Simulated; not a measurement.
# LuSi2Os2, PBE: a self-consistent calculation at fixed positions

Program: an electronic-structure code (development build), plane waves with its own PAW datasets. The cell is a known structure type with other elements put in, at an estimated volume. It was generated, and needn't be a real material.

## Input

Lengths are in Å, energies in eV and positions fractional. Keys for the starting density, mixing and convergence are left out.

```yaml
crystal:
  lattice:
    - [0.0, 4.050133, 0.0]
    - [4.050133, 0.0, 0.0]
    - [2.025067, 2.025067, -4.736471]
  atoms:
    - { symbol: Lu, position: [0.0, 0.0, 0.0] }
    - { symbol: Si, position: [0.3726, 0.3726, 0.2548] }
    - { symbol: Si, position: [0.6274, 0.6274, 0.7452] }
    - { symbol: Os, position: [0.75, 0.25, 0.5] }
    - { symbol: Os, position: [0.25, 0.75, 0.5] }
kpoints:
  mp_grid: { grid: [5, 5, 4], shift: [0.0, 0.0, 0.5] }
magnetization:
  spin_polarized: false
scf:
  occupations: { method: fermi_dirac }
  lower_state_search: "off"
hamiltonian:
  pseudopotentials: { kind: paw }
  xc: pbe
basis:
  ecutwfc: 420
```

## Result

- Free energy: -38776.2390 eV per cell, -7755.2478 eV per atom (its zero depends on the PAW datasets)
- Energy extrapolated to zero smearing: -38776.1984 eV per cell
- Valence electrons: 65
- k-points at the start of the run: 30
- Spin: not polarised

Electrons near each atom are the smooth valence density's integral over a sphere (radii in Å: Lu 1.40, Si 1.40, Os 1.40). The spheres may overlap, only waves up to 11 Å⁻¹ are summed, and the values aren't ionic charges.

| Atom | Electrons |
|---|---|
| Lu 1 | 22.90 |
| Si 2 | 4.43 |
| Si 3 | 4.43 |
| Os 4 | 15.36 |
| Os 5 | 15.36 |

Long-wave Fourier components of the smooth valence density, as its integral over the cell times exp(-iG·r), in electrons:

| h k l | d, Å | Re | Im |
|---|---|---|---|
| 0 0 1 | 4.737 | -4.49 | 0.00 |
| 0 1 0 | 3.724 | 16.7 | 0.00 |
| 1 0 0 | 3.724 | 16.7 | 0.00 |
| 0 1 1 | 3.724 | 16.7 | 0.00 |
| 1 0 1 | 3.724 | 16.7 | 0.00 |
| 1 1 1 | 2.864 | 1.26 | 0.00 |
| 1 -1 0 | 2.864 | 1.25 | 0.00 |
| 0 1 2 | 2.490 | 16.0 | 0.00 |
| 0 1 -1 | 2.490 | 16.0 | 0.00 |
| 1 0 2 | 2.490 | 16.0 | 0.00 |
| 1 0 -1 | 2.490 | 16.0 | 0.00 |
| 1 1 0 | 2.451 | 29.1 | 0.00 |
| 1 1 2 | 2.451 | 29.2 | 0.00 |
| 1 -1 1 | 2.451 | 29.1 | 0.00 |

This state isn't known to be the ground state.
